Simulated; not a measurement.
# Mg4Te4, r2SCAN with spin-orbit coupling: a self-consistent calculation at fixed positions

Program: an electronic-structure code (development build), plane waves with its own PAW datasets. The cell is strained, with displaced atoms. It was generated, and needn't be a real material.

## Input

Lengths are in Å, energies in eV and positions fractional. Keys for the starting density, mixing and convergence are left out.

```yaml
crystal:
  lattice:
    - [6.955202, 4.012347, -0.031474]
    - [-2.276308, 3.93944, -0.014759]
    - [-0.013553, -0.035462, 7.366672]
  atoms:
    - { symbol: Mg, position: [0.165107, 0.508898, 0.00063] }
    - { symbol: Mg, position: [0.67124, 0.002754, 0.000303] }
    - { symbol: Mg, position: [0.329914, 0.996036, 0.497542] }
    - { symbol: Mg, position: [0.831822, 0.497324, 0.488594] }
    - { symbol: Te, position: [0.166468, 0.494316, 0.391107] }
    - { symbol: Te, position: [0.665378, 0.007439, 0.381329] }
    - { symbol: Te, position: [0.337307, 0.017284, 0.890647] }
    - { symbol: Te, position: [0.83551, 0.503071, 0.881332] }
kpoints:
  mp_grid: { grid: [3, 4, 3], shift: [0.0, 0.5, 0.5] }
magnetization:
  noncollinear: true
  spin_orbit: true
scf:
  occupations: { method: fermi_dirac }
hamiltonian:
  pseudopotentials: { kind: paw_fr }
  xc: r2scan
basis:
  ecutwfc: 500
```

## Result

- Free energy: -35647.4038 eV per cell, -4455.9255 eV per atom (its zero depends on the PAW datasets)
- Energy extrapolated to zero smearing: -35647.4038 eV per cell
- Valence electrons: 104
- k-points at the start of the run: 18
- Spin: spinor wavefunctions, with every site's spin moment under 0.01 μB

Electrons near each atom are the smooth valence density's integral over a sphere (radii in Å: Mg 1.40, Te 1.40). The spheres may overlap, only waves up to 11 Å⁻¹ are summed, and the values aren't ionic charges.

| Atom | Electrons |
|---|---|
| Mg 1 | 8.84 |
| Mg 2 | 8.86 |
| Mg 3 | 8.85 |
| Mg 4 | 8.86 |
| Te 5 | 14.29 |
| Te 6 | 14.29 |
| Te 7 | 14.26 |
| Te 8 | 14.27 |

Long-wave Fourier components of the smooth valence density, as the integral over the cell of the density times exp(-iG·r), in electrons:

| h k l | d, Å | Re | Im |
|---|---|---|---|
| 1 0 0 | 8.029 | 0.17 | 0.15 |
| 0 0 1 | 7.366 | 0.02 | -0.80 |
| 1 0 -1 | 5.450 | -0.74 | 0.00 |
| 1 0 1 | 5.407 | -0.02 | 0.69 |
| 0 1 0 | 4.550 | -0.07 | -1.77 |
| 2 0 0 | 4.015 | -38.8 | 0.24 |
| 1 -1 0 | 3.960 | -38.6 | -0.80 |
| 1 1 0 | 3.957 | -39.3 | 1.14 |
| 0 1 -1 | 3.882 | 0.84 | 0.77 |
| 0 1 1 | 3.860 | 0.85 | -0.47 |
| 0 0 2 | 3.683 | 36.6 | 45.1 |
| 2 0 -1 | 3.537 | 24.9 | 2.22 |
| 2 0 1 | 3.514 | -23.6 | 3.57 |
| 1 1 -1 | 3.500 | -24.2 | -0.01 |

This state isn't known to be the ground state.
